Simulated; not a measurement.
# KZnCd3P3, r2SCAN: a self-consistent calculation at fixed positions

Program: an electronic-structure code (development build), plane waves with its own PAW datasets. The cell is a crystal's, with a point defect. It was generated, and needn't be a real material.

## Input

Lengths are in Å, energies in eV and positions fractional. Keys for the starting density, mixing and convergence are left out.

```yaml
crystal:
  lattice:
    - [4.215513, 0.001095, -0.001425]
    - [-2.106808, 3.663296, 3.0e-06]
    - [-2.111302, 1.218515, 11.452133]
  atoms:
    - { symbol: K, position: [0.502245, 0.508102, 0.503068] }
    - { symbol: Zn, position: [0.097639, 0.916204, 0.274467] }
    - { symbol: Cd, position: [0.89941, 0.080125, 0.728251] }
    - { symbol: Cd, position: [0.290756, 0.686603, 0.901056] }
    - { symbol: Cd, position: [0.6788, 0.299551, 0.091968] }
    - { symbol: P, position: [0.21752, 0.762091, 0.68256] }
    - { symbol: P, position: [0.76588, 0.217551, 0.30837] }
    - { symbol: P, position: [0.99483, 0.991969, 0.998179] }
kpoints:
  mp_grid: { grid: [5, 5, 2], shift: [0.0, 0.5, 0.0] }
magnetization:
  spin_polarized: false
scf:
  occupations: { method: fermi_dirac }
  lower_state_search: "off"
hamiltonian:
  pseudopotentials: { kind: paw }
  xc: r2scan
basis:
  ecutwfc: 500
```

## Result

- Free energy: -31952.5231 eV per cell, -3994.0654 eV per atom (its zero depends on the PAW datasets)
- Energy extrapolated to zero smearing: -31952.5230 eV per cell
- Valence electrons: 96
- k-points at the start of the run: 26
- Spin: not polarised

Electrons near each atom are the smooth valence density's integral over a sphere (radii in Å: K 1.40, Zn 1.40, Cd 1.40, P 1.39). The spheres may overlap, only waves up to 11 Å⁻¹ are summed, and the values aren't ionic charges.

| Atom | Electrons |
|---|---|
| K 1 | 7.88 |
| Zn 2 | 11.20 |
| Cd 3 | 18.92 |
| Cd 4 | 18.83 |
| Cd 5 | 18.82 |
| P 6 | 4.70 |
| P 7 | 4.58 |
| P 8 | 4.58 |

Long-wave Fourier components of the smooth valence density, as its integral over the cell times exp(-iG·r), in electrons:

| h k l | d, Å | Re | Im |
|---|---|---|---|
| 0 0 1 | 11.452 | 20.0 | 8.50 |
| 0 0 2 | 5.726 | -8.68 | -1.51 |
| 0 0 3 | 3.817 | 5.27 | -5.26 |
| 0 1 0 | 3.643 | 8.16 | -2.57 |
| 1 0 0 | 3.634 | 6.86 | 2.77 |
| 1 -1 -1 | 3.633 | 9.73 | -3.70 |
| 0 1 1 | 3.583 | -12.2 | 3.09 |
| 1 0 -1 | 3.575 | -9.64 | -6.73 |
| 1 -1 0 | 3.573 | -9.06 | 4.23 |
| 0 1 -1 | 3.370 | 4.58 | -4.46 |
| 1 -1 -2 | 3.362 | 5.95 | -4.26 |
| 1 0 1 | 3.362 | 2.57 | 5.03 |
| 0 1 2 | 3.232 | -51.0 | -0.21 |
| 1 0 -2 | 3.228 | -50.4 | -3.89 |

This state isn't known to be the ground state.
